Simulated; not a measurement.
# DyAg2In, PBE: a self-consistent calculation at fixed positions

Program: an electronic-structure code (development build), plane waves with its own PAW datasets. The cell is disordered. It was generated, and needn't be a real material.

## Input

Lengths are in Å, energies in eV and positions fractional. Keys for the starting density, mixing and convergence are left out.

```yaml
crystal:
  lattice:
    - [4.185844, -0.317888, 0.608188]
    - [0.342599, 4.727272, 0.231073]
    - [0.036514, 0.307761, 4.124895]
  atoms:
    - { symbol: Dy, position: [0.964435, 0.629377, 0.846447] }
    - { symbol: Ag, position: [0.44149, 0.22912, 0.017382] }
    - { symbol: Ag, position: [0.417346, 0.704684, 0.285604] }
    - { symbol: In, position: [0.887996, 0.142574, 0.414388] }
kpoints:
  mp_grid: { grid: [4, 4, 5], shift: [0.0, 0.5, 0.5] }
magnetization:
  spin_polarized: false
scf:
  occupations: { method: fermi_dirac }
  lower_state_search: "off"
hamiltonian:
  pseudopotentials: { kind: paw }
  xc: pbe
basis:
  ecutwfc: 420
```

## Result

- Free energy: -31380.2032 eV per cell, -7845.0508 eV per atom (its zero depends on the PAW datasets)
- Energy extrapolated to zero smearing: -31379.8022 eV per cell
- Valence electrons: 71
- k-points at the start of the run: 40
- Spin: not polarised

Electrons near each atom are the smooth valence density's integral over a sphere (radii in Å: Dy 1.40, Ag 1.40, In 1.40). The spheres may overlap, only waves up to 11 Å⁻¹ are summed, and the values aren't ionic charges.

| Atom | Electrons |
|---|---|
| Dy 1 | 18.07 |
| Ag 2 | 18.32 |
| Ag 3 | 18.29 |
| In 4 | 11.64 |

Long-wave Fourier components of the smooth valence density, as its integral over the cell times exp(-iG·r), in electrons:

| h k l | d, Å | Re | Im |
|---|---|---|---|
| 0 1 0 | 4.709 | -7.14 | 3.26 |
| 1 0 0 | 4.196 | -5.14 | -3.40 |
| 0 0 1 | 4.061 | 12.1 | -8.67 |
| 0 1 1 | 3.283 | -7.27 | -11.7 |
| 1 0 1 | 3.159 | -14.1 | 13.9 |
| 1 -1 0 | 3.156 | -6.88 | -3.42 |
| 1 1 0 | 3.110 | -0.02 | 8.13 |
| 0 1 -1 | 2.902 | -6.33 | 1.39 |
| 1 1 1 | 2.733 | -31.7 | -2.26 |
| 1 0 -1 | 2.725 | -0.53 | -23.1 |
| 1 -1 1 | 2.525 | 20.3 | -26.1 |
| 1 -1 -1 | 2.459 | -19.7 | -20.8 |
| 0 2 0 | 2.354 | -20.2 | -24.1 |
| 1 1 -1 | 2.269 | -4.82 | 30.0 |

This state isn't known to be the ground state.
